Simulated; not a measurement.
# Co2TaGa, a composed functional: a self-consistent calculation at fixed positions

Program: an electronic-structure code (development build), plane waves with its own PAW datasets. The cell is a known structure type with other elements put in, then strained and with its atoms displaced. It was generated, and needn't be a real material.

## Input

Lengths are in Å, energies in eV and positions fractional. Keys for the starting density, mixing and convergence are left out.

```yaml
crystal:
  lattice:
    - [-0.019696, 2.899952, 3.062875]
    - [3.016399, -0.057172, 3.10035]
    - [2.942545, 2.863574, 0.016682]
  atoms:
    - { symbol: Co, position: [0.287932, 0.183249, 0.283219] }
    - { symbol: Co, position: [0.715931, 0.744187, 0.774288] }
    - { symbol: Ta, position: [0.466904, 0.416839, 0.608485] }
    - { symbol: Ga, position: [0.05196, 0.951482, 0.029998] }
kpoints:
  mp_grid: { grid: [5, 5, 5], shift: [0.5, 0.5, 0.5] }
magnetization:
  spin_polarized: false
scf:
  occupations: { method: fermi_dirac, width: 0.131 }
  lower_state_search: "off"
hamiltonian:
  pseudopotentials: { kind: paw }
  xc: { exchange: r2scan, correlation: pbe }
basis:
  ecutwfc: 500
```

## Result

- Free energy: -23993.7304 eV per cell, -5998.4326 eV per atom (its zero depends on the PAW datasets)
- Energy extrapolated to zero smearing: -23993.6297 eV per cell
- Valence electrons: 60
- k-points at the start of the run: 63
- Spin: not polarised

Electrons near each atom are the smooth valence density's integral over a sphere (radii in Å: Co 1.39, Ta 1.40, Ga 1.40). The spheres may overlap, only waves up to 11 Å⁻¹ are summed, and the values aren't ionic charges.

| Atom | Electrons |
|---|---|
| Co 1 | 17.17 |
| Co 2 | 17.11 |
| Ta 3 | 11.41 |
| Ga 4 | 12.51 |

Long-wave Fourier components of the smooth valence density, as the integral over the cell of the density times exp(-iG·r), in electrons:

| h k l | d, Å | Re | Im |
|---|---|---|---|
| 0 1 0 | 3.516 | 7.79 | 0.26 |
| 1 0 0 | 3.460 | -4.31 | -4.67 |
| 1 1 1 | 3.425 | 3.69 | -2.35 |
| 0 0 1 | 3.401 | 3.00 | 3.07 |
| 1 1 0 | 3.073 | -10.8 | -1.14 |
| 0 1 1 | 2.988 | -9.46 | -1.18 |
| 1 0 1 | 2.909 | -10.3 | -2.73 |
| 1 2 1 | 2.161 | 30.1 | 8.08 |
| 1 0 -1 | 2.123 | 29.0 | 5.30 |
| 0 1 -1 | 2.119 | 25.7 | 14.7 |
| 1 -1 0 | 2.118 | 27.3 | -9.81 |
| 2 1 1 | 2.106 | 29.0 | -2.27 |
| 1 1 2 | 2.052 | 28.7 | -7.66 |
| 1 2 0 | 1.857 | 2.90 | -2.11 |

This state isn't known to be the ground state. Spin polarisation was switched off, and a magnetic state may lie much lower.
